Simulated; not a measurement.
# C3BH9, a composed functional: a self-consistent calculation at fixed positions

Program: an electronic-structure code (development build), plane waves with its own PAW datasets. The system is an isolated atom, molecule or cluster in a periodic box.

## Input

Lengths are in Å, energies in eV and positions fractional. Keys for the starting density, mixing and convergence are left out.

```yaml
crystal:
  lattice:
    - [13.232246, 0.0, 0.0]
    - [0.0, 13.161053, 0.0]
    - [0.0, 0.0, 12.278089]
  atoms:
    - { symbol: C, position: [0.505552394, 0.522951276, 0.479793969] }
    - { symbol: B, position: [0.531003653, 0.423563131, 0.419402276] }
    - { symbol: C, position: [0.393979108, 0.517946335, 0.536737249] }
    - { symbol: C, position: [0.58289746, 0.57168448, 0.551747819] }
    - { symbol: H, position: [0.492180164, 0.575744687, 0.409551564] }
    - { symbol: H, position: [0.480481984, 0.35227689, 0.445973495] }
    - { symbol: H, position: [0.604435151, 0.411859148, 0.377610469] }
    - { symbol: H, position: [0.350381546, 0.501404065, 0.477159376] }
    - { symbol: H, position: [0.406164941, 0.453343123, 0.601379012] }
    - { symbol: H, position: [0.387652351, 0.595108365, 0.57007196] }
    - { symbol: H, position: [0.569208195, 0.64772311, 0.569608383] }
    - { symbol: H, position: [0.649618454, 0.557314827, 0.513243456] }
    - { symbol: H, position: [0.581900402, 0.52458585, 0.622389531] }
kpoints:
  mp_grid: { grid: [1, 1, 1], shift: [0.0, 0.0, 0.0] }
magnetization:
  spin_polarized: false
scf:
  occupations: { method: fixed }
  lower_state_search: "off"
hamiltonian:
  pseudopotentials: { kind: paw }
  xc: { exchange: r2scan, correlation: pbe }
basis:
  ecutwfc: 500
```

## Result

- Free energy: -1056.1624 eV per cell, -81.2433 eV per atom (its zero depends on the PAW datasets)
- Valence electrons: 24
- k-points at the start of the run: 1
- Spin: not polarised

Electrons near each atom are the smooth valence density's integral over a sphere (radii in Å: C 1.06, B 1.15, H 0.66). The spheres may overlap, only waves up to 11 Å⁻¹ are summed, and the values aren't ionic charges.

| Atom | Electrons |
|---|---|
| C 1 | 4.60 |
| B 2 | 3.46 |
| C 3 | 4.59 |
| C 4 | 4.85 |
| H 5 | 0.85 |
| H 6 | 0.81 |
| H 7 | 0.88 |
| H 8 | 1.08 |
| H 9 | 0.79 |
| H 10 | 0.88 |
| H 11 | 0.95 |
| H 12 | 0.98 |
| H 13 | 0.92 |

Long-wave Fourier components of the smooth valence density, as its integral over the cell times exp(-iG·r), in electrons:

| h k l | d, Å | Re | Im |
|---|---|---|---|
| 1 0 0 | 13.232 | -20.3 | 0.37 |
| 0 1 0 | 13.161 | -21.2 | 2.02 |
| 0 0 1 | 12.278 | -21.4 | 0.76 |
| 1 1 0 | 9.331 | 17.3 | -1.49 |
| 1 -1 0 | 9.331 | 18.5 | 1.50 |
| 1 0 1 | 9.000 | 18.6 | -0.35 |
| 1 0 -1 | 9.000 | 17.6 | 0.20 |
| 0 1 1 | 8.978 | 16.9 | -2.88 |
| 0 1 -1 | 8.978 | 21.1 | -1.20 |
| 1 1 1 | 7.429 | -14.1 | 1.01 |
| 1 1 -1 | 7.429 | -16.7 | 1.57 |
| 1 -1 1 | 7.429 | -18.9 | -0.70 |
| 1 -1 -1 | 7.429 | -14.3 | -2.82 |
| 2 0 0 | 6.616 | 11.6 | -1.17 |

This state isn't known to be the ground state.
